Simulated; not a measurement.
# SnH6K2O6, r2SCAN: a self-consistent calculation at fixed positions

Program: an electronic-structure code (development build), plane waves with its own PAW datasets. The cell comes from a database entry, at a slightly scaled volume.

## Input

Lengths are in Å, energies in eV and positions fractional. Keys for the starting density, mixing and convergence are left out.

```yaml
crystal:
  lattice:
    - [3.292686, 1.901029, 4.299973]
    - [-3.292686, 1.901029, 4.299973]
    - [0.0, -3.802069, 4.299973]
  atoms:
    - { symbol: Sn, position: [0.0, 0.0, 0.0] }
    - { symbol: H, position: [0.23731, 0.359005, 0.797866] }
    - { symbol: H, position: [0.797866, 0.23731, 0.359005] }
    - { symbol: H, position: [0.359005, 0.797866, 0.23731] }
    - { symbol: H, position: [0.76269, 0.640995, 0.202134] }
    - { symbol: H, position: [0.202134, 0.76269, 0.640995] }
    - { symbol: H, position: [0.640995, 0.202134, 0.76269] }
    - { symbol: K, position: [0.28715, 0.28715, 0.28715] }
    - { symbol: K, position: [0.71285, 0.71285, 0.71285] }
    - { symbol: O, position: [0.296, 0.1778, 0.7986] }
    - { symbol: O, position: [0.7986, 0.296, 0.1778] }
    - { symbol: O, position: [0.1778, 0.7986, 0.296] }
    - { symbol: O, position: [0.704, 0.8222, 0.2014] }
    - { symbol: O, position: [0.2014, 0.704, 0.8222] }
    - { symbol: O, position: [0.8222, 0.2014, 0.704] }
kpoints:
  mp_grid: { grid: [4, 4, 4], shift: [0.0, 0.0, 0.0] }
magnetization:
  spin_polarized: false
scf:
  occupations: { method: gaussian, width: 0.0173 }
  lower_state_search: "off"
hamiltonian:
  pseudopotentials: { kind: paw }
  xc: r2scan
basis:
  ecutwfc: 500
```

## Result

- Free energy: -12636.8960 eV per cell, -842.4597 eV per atom (its zero depends on the PAW datasets)
- Energy extrapolated to zero smearing: -12636.8960 eV per cell
- Valence electrons: 74
- k-points at the start of the run: 14
- Spin: not polarised

Electrons near each atom are the smooth valence density's integral over a sphere (radii in Å: Sn 1.40, H 0.66, K 1.40, O 0.95). The spheres may overlap, only waves up to 11 Å⁻¹ are summed, and the values aren't ionic charges.

| Atom | Electrons |
|---|---|
| Sn 1 | 12.63 |
| H 2 | 1.04 |
| H 3 | 1.04 |
| H 4 | 1.04 |
| H 5 | 1.04 |
| H 6 | 1.04 |
| H 7 | 1.04 |
| K 8 | 7.84 |
| K 9 | 7.84 |
| O 10 | 5.88 |
| O 11 | 5.88 |
| O 12 | 5.88 |
| O 13 | 5.88 |
| O 14 | 5.88 |
| O 15 | 5.88 |

Long-wave Fourier components of the smooth valence density, as its integral over the cell times exp(-iG·r), in electrons:

| h k l | d, Å | Re | Im |
|---|---|---|---|
| 0 0 1 | 5.216 | 12.5 | 0.00 |
| 0 1 0 | 5.216 | 12.5 | 0.00 |
| 1 0 0 | 5.216 | 12.5 | 0.00 |
| 1 1 1 | 4.300 | 10.8 | 0.00 |
| 1 0 1 | 4.272 | 8.35 | 0.00 |
| 0 1 1 | 4.272 | 8.35 | 0.00 |
| 1 1 0 | 4.272 | 8.35 | 0.00 |
| 0 1 -1 | 3.293 | 8.81 | 0.00 |
| 1 -1 0 | 3.293 | 8.81 | 0.00 |
| 1 0 -1 | 3.293 | 8.81 | 0.00 |
| 1 1 2 | 2.807 | 4.42 | 0.00 |
| 1 2 1 | 2.807 | 4.42 | 0.00 |
| 2 1 1 | 2.807 | 4.42 | 0.00 |
| 1 1 -1 | 2.784 | 5.97 | 0.00 |

This state isn't known to be the ground state.
